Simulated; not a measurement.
# GaK2Cl6, revPBE: a self-consistent calculation at fixed positions

Program: an electronic-structure code (development build), plane waves with its own PAW datasets. The cell is a known structure type with other elements put in, then strained and with its atoms displaced. It was generated, and needn't be a real material.

## Input

Lengths are in Å, energies in eV and positions fractional. Keys for the starting density, mixing and convergence are left out.

```yaml
crystal:
  lattice:
    - [-0.162828, 4.918716, 5.284163]
    - [4.92287, -0.07584, 5.197175]
    - [4.932883, 4.841741, -0.085853]
  atoms:
    - { symbol: Ga, position: [0.007953, 0.001735, 0.978811] }
    - { symbol: K, position: [0.250065, 0.234296, 0.258989] }
    - { symbol: K, position: [0.761214, 0.753826, 0.740527] }
    - { symbol: Cl, position: [0.759831, 0.2267, 0.228443] }
    - { symbol: Cl, position: [0.248217, 0.770465, 0.214385] }
    - { symbol: Cl, position: [0.243307, 0.761309, 0.768999] }
    - { symbol: Cl, position: [0.78961, 0.233695, 0.754083] }
    - { symbol: Cl, position: [0.223956, 0.255355, 0.763008] }
    - { symbol: Cl, position: [0.744158, 0.773368, 0.234721] }
kpoints:
  mp_grid: { grid: [3, 3, 3], shift: [0.5, 0.0, 0.0] }
magnetization:
  spin_polarized: false
scf:
  occupations: { method: fermi_dirac, width: 0.0164 }
  lower_state_search: "off"
hamiltonian:
  pseudopotentials: { kind: paw }
  xc: revpbe
basis:
  ecutwfc: 420
```

## Result

- Free energy: -13373.3467 eV per cell, -1485.9274 eV per atom (its zero depends on the PAW datasets)
- Energy extrapolated to zero smearing: -13373.3398 eV per cell
- Valence electrons: 73
- k-points at the start of the run: 14
- Spin: not polarised

Electrons near each atom are the smooth valence density's integral over a sphere (radii in Å: Ga 1.40, K 1.40, Cl 1.28). The spheres may overlap, only waves up to 11 Å⁻¹ are summed, and the values aren't ionic charges.

| Atom | Electrons |
|---|---|
| Ga 1 | 12.23 |
| K 2 | 7.79 |
| K 3 | 7.78 |
| Cl 4 | 6.16 |
| Cl 5 | 6.18 |
| Cl 6 | 6.21 |
| Cl 7 | 6.25 |
| Cl 8 | 6.19 |
| Cl 9 | 6.15 |

Long-wave Fourier components of the smooth valence density, as its integral over the cell times exp(-iG·r), in electrons:

| h k l | d, Å | Re | Im |
|---|---|---|---|
| 1 0 0 | 5.973 | 14.8 | -0.71 |
| 0 0 1 | 5.846 | 14.4 | 1.67 |
| 0 1 0 | 5.844 | 15.6 | -0.13 |
| 1 1 1 | 5.721 | 14.9 | 0.82 |
| 1 1 0 | 5.281 | 8.23 | -1.99 |
| 0 1 1 | 5.005 | 8.42 | 0.34 |
| 1 0 1 | 4.916 | 8.43 | 2.75 |
| 1 0 -1 | 3.696 | 12.5 | -4.85 |
| 0 1 -1 | 3.599 | 12.8 | 1.06 |
| 2 1 1 | 3.598 | 12.9 | 0.32 |
| 1 2 1 | 3.574 | 12.9 | 0.71 |
| 1 -1 0 | 3.563 | 12.8 | 1.71 |
| 1 1 2 | 3.455 | 13.0 | 1.35 |
| 2 1 0 | 3.186 | 7.44 | -1.41 |

This state isn't known to be the ground state.
